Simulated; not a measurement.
# Si6Ir2, a composed functional: a self-consistent calculation at fixed positions

Program: an electronic-structure code (development build), plane waves with its own PAW datasets. The cell matches entry 4344372 of the Crystallography Open Database, at 0.994 times its volume per atom.

## Input

Lengths are in Å, energies in eV and positions fractional. Keys for the starting density, mixing and convergence are left out.

```yaml
crystal:
  lattice:
    - [4.342592, 0.0, 0.0]
    - [-2.171296, 3.760799, 0.0]
    - [0.0, 0.0, 6.609204]
  atoms:
    - { symbol: Si, position: [0.818, 0.182, 0.083] }
    - { symbol: Si, position: [0.636, 0.818, 0.583] }
    - { symbol: Si, position: [0.818, 0.636, 0.083] }
    - { symbol: Si, position: [0.182, 0.818, 0.583] }
    - { symbol: Si, position: [0.364, 0.182, 0.083] }
    - { symbol: Si, position: [0.182, 0.364, 0.583] }
    - { symbol: Ir, position: [0.3333, 0.6667, 0.25] }
    - { symbol: Ir, position: [0.6666, 0.3333, 0.75] }
kpoints:
  mp_grid: { grid: [5, 5, 3], shift: [0.0, 0.0, 0.5] }
magnetization:
  spin_polarized: false
scf:
  occupations: { method: fermi_dirac }
  lower_state_search: "off"
hamiltonian:
  pseudopotentials: { kind: paw }
  xc: { exchange: { slater: 0.12, rpw86: 0.88 }, correlation: pbe }
basis:
  ecutwfc: 420
```

## Result

- Free energy: -27759.2608 eV per cell, -3469.9076 eV per atom (its zero depends on the PAW datasets)
- Energy extrapolated to zero smearing: -27759.2108 eV per cell
- Valence electrons: 58
- k-points at the start of the run: 24
- Spin: not polarised

Electrons near each atom are the smooth valence density's integral over a sphere (radii in Å: Si 1.40, Ir 1.40). The spheres may overlap, only waves up to 11 Å⁻¹ are summed, and the values aren't ionic charges.

| Atom | Electrons |
|---|---|
| Si 1 | 4.77 |
| Si 2 | 4.77 |
| Si 3 | 4.77 |
| Si 4 | 4.77 |
| Si 5 | 4.77 |
| Si 6 | 4.77 |
| Ir 7 | 16.57 |
| Ir 8 | 16.57 |

Long-wave Fourier components of the smooth valence density, as its integral over the cell times exp(-iG·r), in electrons:

| h k l | d, Å | Re | Im |
|---|---|---|---|
| 0 1 0 | 3.761 | -11.5 | 0.00 |
| 1 0 0 | 3.761 | -11.5 | 0.00 |
| 1 -1 0 | 3.761 | -11.5 | 0.00 |
| 0 0 2 | 3.305 | -17.3 | -7.39 |
| 0 1 1 | 3.269 | 17.1 | -2.68 |
| 0 1 -1 | 3.269 | -17.1 | -2.68 |
| 1 0 1 | 3.269 | -17.1 | 2.68 |
| 1 0 -1 | 3.269 | 17.1 | 2.69 |
| 1 -1 1 | 3.269 | 17.1 | -2.68 |
| 1 -1 -1 | 3.269 | -17.1 | -2.69 |
| 0 1 2 | 2.482 | 8.05 | 0.04 |
| 0 1 -2 | 2.482 | 8.05 | -0.04 |
| 1 0 2 | 2.482 | 8.05 | 0.04 |
| 1 0 -2 | 2.482 | 8.05 | -0.04 |

This state isn't known to be the ground state.
